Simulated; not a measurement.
# O7Zn2V2, r2SCAN: a self-consistent calculation at fixed positions

Program: an electronic-structure code (development build), plane waves with its own PAW datasets. The cell is strained, with displaced atoms. It was generated, and needn't be a real material.

## Input

Lengths are in Å, energies in eV and positions fractional. Keys for the starting density, mixing and convergence are left out.

```yaml
crystal:
  lattice:
    - [3.4485301, 4.14401535, -0.05408428]
    - [3.43051226, -4.1292149, 0.11628248]
    - [1.52283911, 0.09983966, -4.60569929]
  atoms:
    - { symbol: O, position: [0.42345207, 0.41019154, 0.81142855], spin: 0.0 }
    - { symbol: O, position: [0.59616136, 0.59471796, 0.20720129], spin: 0.0 }
    - { symbol: O, position: [0.35241618, 0.05966662, 0.29181366], spin: 0.0 }
    - { symbol: O, position: [0.938769, 0.62853975, 0.70924975], spin: 0.0 }
    - { symbol: O, position: [0.63925842, 0.93734505, 0.6892925], spin: 0.0 }
    - { symbol: O, position: [0.04370232, 0.35601879, 0.30968554], spin: 0.0 }
    - { symbol: Zn, position: [0.32174843, 0.69746618, 0.49702594], spin: 0.0 }
    - { symbol: Zn, position: [0.68655865, 0.30625516, 0.49371509], spin: 0.0 }
    - { symbol: V, position: [0.21666631, 0.20338106, 0.10220146], spin: 2.0 }
    - { symbol: V, position: [0.78092251, 0.79572006, 0.89519568], spin: 2.0 }
    - { symbol: O, position: [0.98027858, 0.99669922, 0.00425245], spin: 0.0 }
kpoints:
  mp_grid: { grid: [4, 4, 4], shift: [0.5, 0.5, 0.5] }
magnetization:
  spin_polarized: true
scf:
  occupations: { method: gaussian, width: 0.2012 }
hamiltonian:
  pseudopotentials: { kind: paw }
  xc: r2scan
basis:
  ecutwfc: 500
```

## Result

- Free energy: -16469.3936 eV per cell, -1497.2176 eV per atom (its zero depends on the PAW datasets)
- Energy extrapolated to zero smearing: -16469.3936 eV per cell
- Valence electrons: 92
- k-points at the start of the run: 32
- Spin: collinear, with every site's spin moment under 0.01 μB

Electrons near each atom are the smooth valence density's integral over a sphere (radii in Å: O 0.95, Zn 1.40, V 1.40). The spheres may overlap, only waves up to 11 Å⁻¹ are summed, and the values aren't ionic charges.

| Atom | Electrons |
|---|---|
| O 1 | 5.81 |
| O 2 | 5.82 |
| O 3 | 6.02 |
| O 4 | 5.86 |
| O 5 | 5.92 |
| O 6 | 5.85 |
| Zn 7 | 11.33 |
| Zn 8 | 11.55 |
| V 9 | 16.08 |
| V 10 | 16.31 |
| O 11 | 5.97 |

Long-wave Fourier components of the smooth valence density, as the integral over the cell of the density times exp(-iG·r), in electrons:

| h k l | d, Å | Re | Im |
|---|---|---|---|
| 0 1 0 | 5.156 | -1.60 | 0.10 |
| 1 0 0 | 5.113 | -4.50 | 1.97 |
| 0 0 1 | 4.616 | -1.45 | -0.78 |
| 1 -1 0 | 4.134 | 14.5 | 0.32 |
| 1 0 1 | 3.990 | -4.87 | -0.36 |
| 0 1 1 | 3.877 | -4.83 | -0.55 |
| 1 1 0 | 3.275 | -5.52 | -1.57 |
| 1 1 1 | 3.166 | -39.6 | 1.05 |
| 1 -1 1 | 3.145 | 34.2 | -0.77 |
| 0 1 -1 | 3.123 | 25.7 | 0.44 |
| 1 0 -1 | 3.049 | 25.4 | 0.06 |
| 1 -1 -1 | 3.018 | 35.2 | -0.80 |
| 0 2 0 | 2.578 | -12.3 | 0.28 |
| 2 0 0 | 2.556 | -11.4 | 1.45 |

This state isn't known to be the ground state.
